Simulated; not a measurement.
# Eu4Ge4Pt4, r2SCAN: a self-consistent calculation at fixed positions

Program: an electronic-structure code (development build), plane waves with its own PAW datasets. The cell is strained, with displaced atoms. It was generated, and needn't be a real material.

## Input

Lengths are in Å, energies in eV and positions fractional. Keys for the starting density, mixing and convergence are left out.

```yaml
crystal:
  lattice:
    - [6.742152, -0.159831, 0.17848]
    - [-0.159831, 6.660692, 0.047045]
    - [0.17848, 0.047045, 6.500471]
  atoms:
    - { symbol: Eu, position: [0.105519, 0.12792, 0.153268] }
    - { symbol: Eu, position: [0.361637, 0.858924, 0.631827] }
    - { symbol: Eu, position: [0.618598, 0.345617, 0.871981] }
    - { symbol: Eu, position: [0.836046, 0.632485, 0.348085] }
    - { symbol: Ge, position: [0.8139, 0.824963, 0.807406] }
    - { symbol: Ge, position: [0.6528, 0.160108, 0.348553] }
    - { symbol: Ge, position: [0.351819, 0.681245, 0.157953] }
    - { symbol: Ge, position: [0.170084, 0.315609, 0.687171] }
    - { symbol: Pt, position: [0.416366, 0.417954, 0.415826] }
    - { symbol: Pt, position: [0.099616, 0.564157, 0.943609] }
    - { symbol: Pt, position: [0.911338, 0.108541, 0.591803] }
    - { symbol: Pt, position: [0.577985, 0.90737, 0.063916] }
kpoints:
  mp_grid: { grid: [3, 3, 3], shift: [0.0, 0.0, 0.0] }
magnetization:
  spin_polarized: false
scf:
  occupations: { method: gaussian, width: 0.1314 }
  lower_state_search: standard
hamiltonian:
  pseudopotentials: { kind: paw }
  xc: r2scan
basis:
  ecutwfc: 500
```

## Result

- Free energy: -102460.2582 eV per cell, -8538.3549 eV per atom (its zero depends on the PAW datasets)
- Energy extrapolated to zero smearing: -102460.1450 eV per cell
- Valence electrons: 196
- k-points at the start of the run: 14
- Spin: not polarised

Electrons near each atom are the smooth valence density's integral over a sphere (radii in Å: Eu 1.40, Ge 1.40, Pt 1.40). The spheres may overlap, only waves up to 11 Å⁻¹ are summed, and the values aren't ionic charges.

| Atom | Electrons |
|---|---|
| Eu 1 | 14.63 |
| Eu 2 | 14.64 |
| Eu 3 | 14.61 |
| Eu 4 | 14.64 |
| Ge 5 | 13.20 |
| Ge 6 | 13.18 |
| Ge 7 | 13.60 |
| Ge 8 | 13.38 |
| Pt 9 | 17.13 |
| Pt 10 | 17.08 |
| Pt 11 | 17.22 |
| Pt 12 | 17.35 |

Long-wave Fourier components of the smooth valence density, as its integral over the cell times exp(-iG·r), in electrons:

| h k l | d, Å | Re | Im |
|---|---|---|---|
| 1 0 0 | 6.729 | -6.41 | 1.67 |
| 0 1 0 | 6.654 | 0.55 | -2.92 |
| 0 0 1 | 6.493 | 1.85 | -0.02 |
| 1 -1 0 | 4.850 | 1.41 | 27.1 |
| 1 0 1 | 4.805 | 0.95 | 13.4 |
| 0 1 1 | 4.685 | 0.96 | 24.4 |
| 1 1 0 | 4.621 | 0.17 | 13.1 |
| 0 1 -1 | 4.610 | -6.90 | 17.8 |
| 1 0 -1 | 4.550 | -0.21 | -19.3 |
| 1 -1 1 | 3.938 | -21.0 | 6.14 |
| 1 1 1 | 3.855 | -19.6 | -3.15 |
| 1 -1 -1 | 3.836 | -13.0 | 2.88 |
| 1 1 -1 | 3.681 | -13.0 | 6.26 |
| 2 0 0 | 3.364 | -0.73 | -2.28 |

This state isn't known to be the ground state.
